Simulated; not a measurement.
# O6Pt2Cu2, PBEsol +U: a self-consistent calculation at fixed positions

Program: an electronic-structure code (development build), plane waves with its own PAW datasets. The cell is a known structure type with other elements put in, at an estimated volume, with no exact symmetry. It was generated, and needn't be a real material.

## Input

Lengths are in Å, energies in eV and positions fractional. Keys for the starting density, mixing and convergence are left out.

```yaml
crystal:
  lattice:
    - [7.5171539, 4.97063442, 0.0]
    - [2.65343767, -4.97063442, 0.0]
    - [-2.46475874, 1.17456746, 4.23031319]
  atoms:
    - { symbol: O, position: [0.2897, 0.0649, 0.9717] }
    - { symbol: O, position: [0.7897, 0.5649, 0.9717] }
    - { symbol: Pt, position: [0.07275, 0.13595, 0.852] }
    - { symbol: Pt, position: [0.57275, 0.63595, 0.852] }
    - { symbol: O, position: [0.3874, 0.6238, 0.5628] }
    - { symbol: O, position: [0.8874, 0.1238, 0.5628] }
    - { symbol: O, position: [0.02065, 0.25275, 0.2073] }
    - { symbol: O, position: [0.52065, 0.75275, 0.2073] }
    - { symbol: Cu, position: [0.3252, 0.8962, 0.3612], spin: 1.0 }
    - { symbol: Cu, position: [0.8252, 0.3962, 0.3612], spin: 1.0 }
kpoints:
  mp_grid: { grid: [2, 4, 4], shift: [0.0, 0.5, 0.5] }
magnetization:
  spin_polarized: true
scf:
  occupations: { method: fermi_dirac }
hamiltonian:
  pseudopotentials: { kind: paw }
  xc: pbesol
  hubbard:
    projectors: all-electron-ortho-atomic
    sites:
      - { species: Cu, l: d, u_eff: 6.86 }
      - { species: O, l: p, u_eff: 0.0 }
    v: [{ species: [Cu, O], l: [d, p], v: 0.34, r_cut: 2.64 }]
basis:
  ecutwfc: 420
```

## Result

- Free energy: -41287.8497 eV per cell, -4128.7850 eV per atom (its zero depends on the PAW datasets)
- Energy extrapolated to zero smearing: -41287.7202 eV per cell
- Valence electrons: 110
- k-points at the start of the run: 16 (the crystal's symmetry wasn't imposed)
- Spin: collinear
- Total spin moment of the cell: about 0.0 μB

Electrons near each atom are the smooth valence density's integral over a sphere (radii in Å: O 0.95, Pt 1.40, Cu 1.40). The spheres may overlap, only waves up to 11 Å⁻¹ are summed, and the values aren't ionic charges. The spin moments are the program's own, from other spheres that don't overlap.

| Atom | Electrons | Spin moment, μB |
|---|---|---|
| O 1 | 5.35 | -0.34 |
| O 2 | 5.35 | 0.34 |
| Pt 3 | 17.27 | -0.30 |
| Pt 4 | 17.27 | 0.30 |
| O 5 | 5.48 | 0.26 |
| O 6 | 5.48 | -0.26 |
| O 7 | 5.50 | -0.14 |
| O 8 | 5.50 | 0.14 |
| Cu 9 | 17.93 | 0.01 |
| Cu 10 | 17.93 | -0.01 |

Long-wave Fourier components of the smooth valence density, as its integral over the cell times exp(-iG·r), in electrons:

| h k l | d, Å | Re | Im |
|---|---|---|---|
| 1 -1 0 | 4.789 | -0.27 | 7.35 |
| 0 0 1 | 4.230 | -1.32 | -7.54 |
| 1 1 -1 | 4.190 | -3.76 | -10.3 |
| 2 0 0 | 4.189 | -0.19 | 17.8 |
| 1 1 0 | 3.838 | 14.5 | -74.0 |
| 2 0 -1 | 3.715 | -14.9 | -49.5 |
| 1 -1 1 | 3.700 | 22.5 | 38.1 |
| 1 -1 -1 | 2.818 | 37.8 | -35.1 |
| 0 2 -1 | 2.788 | -43.8 | -28.4 |
| 3 -1 0 | 2.739 | 39.5 | -5.77 |
| 2 0 1 | 2.554 | 34.0 | -13.6 |
| 3 1 -1 | 2.541 | -30.2 | -8.56 |
| 1 1 -2 | 2.517 | -40.7 | 7.37 |
| 0 2 0 | 2.455 | 2.49 | -3.42 |

This state isn't known to be the ground state.
